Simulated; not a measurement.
# TeIBi, PBE: a self-consistent calculation at fixed positions

Program: an electronic-structure code (development build), plane waves with its own PAW datasets. The cell is strained, with displaced atoms. It was generated, and needn't be a real material.

## Input

Lengths are in Å, energies in eV and positions fractional. Keys for the starting density, mixing and convergence are left out.

```yaml
crystal:
  lattice:
    - [4.323215, 0.063138, 0.032572]
    - [-2.106928, 3.711338, -0.082719]
    - [0.051226, -0.120642, 6.663145]
  atoms:
    - { symbol: Te, position: [0.722882, 0.316888, 0.408407] }
    - { symbol: I, position: [0.379985, 0.681234, 0.708204] }
    - { symbol: Bi, position: [0.016887, 0.032208, 0.021409] }
kpoints:
  mp_grid: { grid: [5, 5, 3], shift: [0.5, 0.0, 0.5] }
magnetization:
  spin_polarized: false
scf:
  occupations: { method: fermi_dirac }
  lower_state_search: "off"
hamiltonian:
  pseudopotentials: { kind: paw }
  xc: pbe
basis:
  ecutwfc: 420
```

## Result

- Free energy: -26888.6962 eV per cell, -8962.8987 eV per atom (its zero depends on the PAW datasets)
- Energy extrapolated to zero smearing: -26888.6724 eV per cell
- Valence electrons: 48
- k-points at the start of the run: 38
- Spin: not polarised

Electrons near each atom are the smooth valence density's integral over a sphere (radii in Å: Te 1.40, I 1.40, Bi 1.40). The spheres may overlap, only waves up to 11 Å⁻¹ are summed, and the values aren't ionic charges.

| Atom | Electrons |
|---|---|
| Te 1 | 13.96 |
| I 2 | 15.02 |
| Bi 3 | 12.60 |

Long-wave Fourier components of the smooth valence density, as its integral over the cell times exp(-iG·r), in electrons:

| h k l | d, Å | Re | Im |
|---|---|---|---|
| 0 0 1 | 6.659 | -3.06 | 5.01 |
| 1 0 0 | 3.791 | -0.99 | 1.77 |
| 0 1 0 | 3.740 | -0.10 | -1.24 |
| 1 -1 0 | 3.695 | -3.40 | 5.95 |
| 0 0 2 | 3.330 | 2.97 | 1.62 |
| 0 1 -1 | 3.312 | 27.9 | 6.78 |
| 1 0 -1 | 3.300 | -0.56 | 0.53 |
| 1 0 1 | 3.288 | 24.4 | -15.2 |
| 1 -1 1 | 3.275 | 3.44 | 2.97 |
| 0 1 1 | 3.212 | -1.84 | 0.21 |
| 1 -1 -1 | 3.188 | 28.5 | 2.68 |
| 0 1 -2 | 2.533 | -2.31 | -8.15 |
| 1 -1 2 | 2.513 | 13.9 | -14.5 |
| 1 0 -2 | 2.507 | 21.0 | 7.33 |

This state isn't known to be the ground state.
